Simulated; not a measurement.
# W2Fe2O8, PBE +U: a self-consistent calculation at fixed positions

Program: an electronic-structure code (development build), plane waves with its own PAW datasets. The cell matches entry 9000223 of the Crystallography Open Database, at 0.998 times its volume per atom.

## Input

Lengths are in Å, energies in eV and positions fractional. Keys for the starting density, mixing and convergence are left out.

```yaml
crystal:
  lattice:
    - [4.74955933, 0.0, 0.0]
    - [0.0, 5.71585932, 0.0]
    - [-0.00693498, 0.0, 4.96440369]
  atoms:
    - { symbol: W, position: [0.0, 0.1808, 0.25], spin: 1.0 }
    - { symbol: W, position: [0.0, 0.8192, 0.75], spin: -1.0 }
    - { symbol: Fe, position: [0.5, 0.3215, 0.75], spin: 4.0 }
    - { symbol: Fe, position: [0.5, 0.6785, 0.25], spin: -4.0 }
    - { symbol: O, position: [0.2167, 0.1017, 0.5833] }
    - { symbol: O, position: [0.7833, 0.1017, 0.9167] }
    - { symbol: O, position: [0.7833, 0.8983, 0.4167] }
    - { symbol: O, position: [0.2167, 0.8983, 0.0833] }
    - { symbol: O, position: [0.2583, 0.39, 0.09] }
    - { symbol: O, position: [0.7417, 0.39, 0.41] }
    - { symbol: O, position: [0.7417, 0.61, 0.91] }
    - { symbol: O, position: [0.2583, 0.61, 0.59] }
kpoints:
  mp_grid: { grid: [4, 3, 4], shift: [0.5, 0.5, 0.0] }
magnetization:
  spin_polarized: true
scf:
  occupations: { method: fermi_dirac, width: 0.0462 }
hamiltonian:
  pseudopotentials: { kind: paw }
  xc: pbe
  hubbard:
    projectors: all-electron-ortho-atomic
    sites: [{ species: Fe, l: d, u_eff: 4.27 }]
basis:
  ecutwfc: 420
```

## Result

- Free energy: -34268.7393 eV per cell, -2855.7283 eV per atom (its zero depends on the PAW datasets)
- Energy extrapolated to zero smearing: -34268.7393 eV per cell
- Valence electrons: 108
- k-points at the start of the run: 24 (the crystal's symmetry wasn't imposed)
- Spin: collinear
- Total spin moment of the cell: about 0.0 μB

Electrons near each atom are the smooth valence density's integral over a sphere (radii in Å: W 1.40, Fe 1.40, O 0.95). The spheres may overlap, only waves up to 11 Å⁻¹ are summed, and the values aren't ionic charges. The spin moments are the program's own, from other spheres that don't overlap.

| Atom | Electrons | Spin moment, μB |
|---|---|---|
| W 1 | 12.98 | 0.01 |
| W 2 | 12.98 | -0.01 |
| Fe 3 | 15.53 | 3.35 |
| Fe 4 | 15.53 | -3.35 |
| O 5 | 5.76 | 0.01 |
| O 6 | 5.76 | 0.01 |
| O 7 | 5.76 | -0.01 |
| O 8 | 5.76 | -0.01 |
| O 9 | 5.71 | 0.01 |
| O 10 | 5.72 | 0.00 |
| O 11 | 5.72 | 0.00 |
| O 12 | 5.71 | -0.01 |

Long-wave Fourier components of the smooth valence density, as the integral over the cell of the density times exp(-iG·r), in electrons:

| h k l | d, Å | Re | Im |
|---|---|---|---|
| 0 1 0 | 5.716 | -2.22 | 0.00 |
| 1 0 0 | 4.750 | -3.36 | 0.01 |
| 0 1 1 | 3.748 | 5.84 | 0.00 |
| 0 1 -1 | 3.748 | -5.84 | 0.00 |
| 1 1 0 | 3.653 | 22.0 | 0.06 |
| 1 -1 0 | 3.653 | 22.0 | 0.06 |
| 1 1 -1 | 2.944 | 30.7 | -0.03 |
| 1 -1 -1 | 2.944 | -30.7 | 0.03 |
| 1 1 1 | 2.941 | -31.8 | 0.03 |
| 1 -1 1 | 2.941 | 31.8 | -0.03 |
| 0 2 0 | 2.858 | -14.2 | 0.00 |
| 0 0 2 | 2.482 | -16.9 | -0.01 |
| 0 2 1 | 2.477 | -8.78 | 0.01 |
| 0 2 -1 | 2.477 | 8.78 | 0.01 |

This state isn't known to be the ground state.
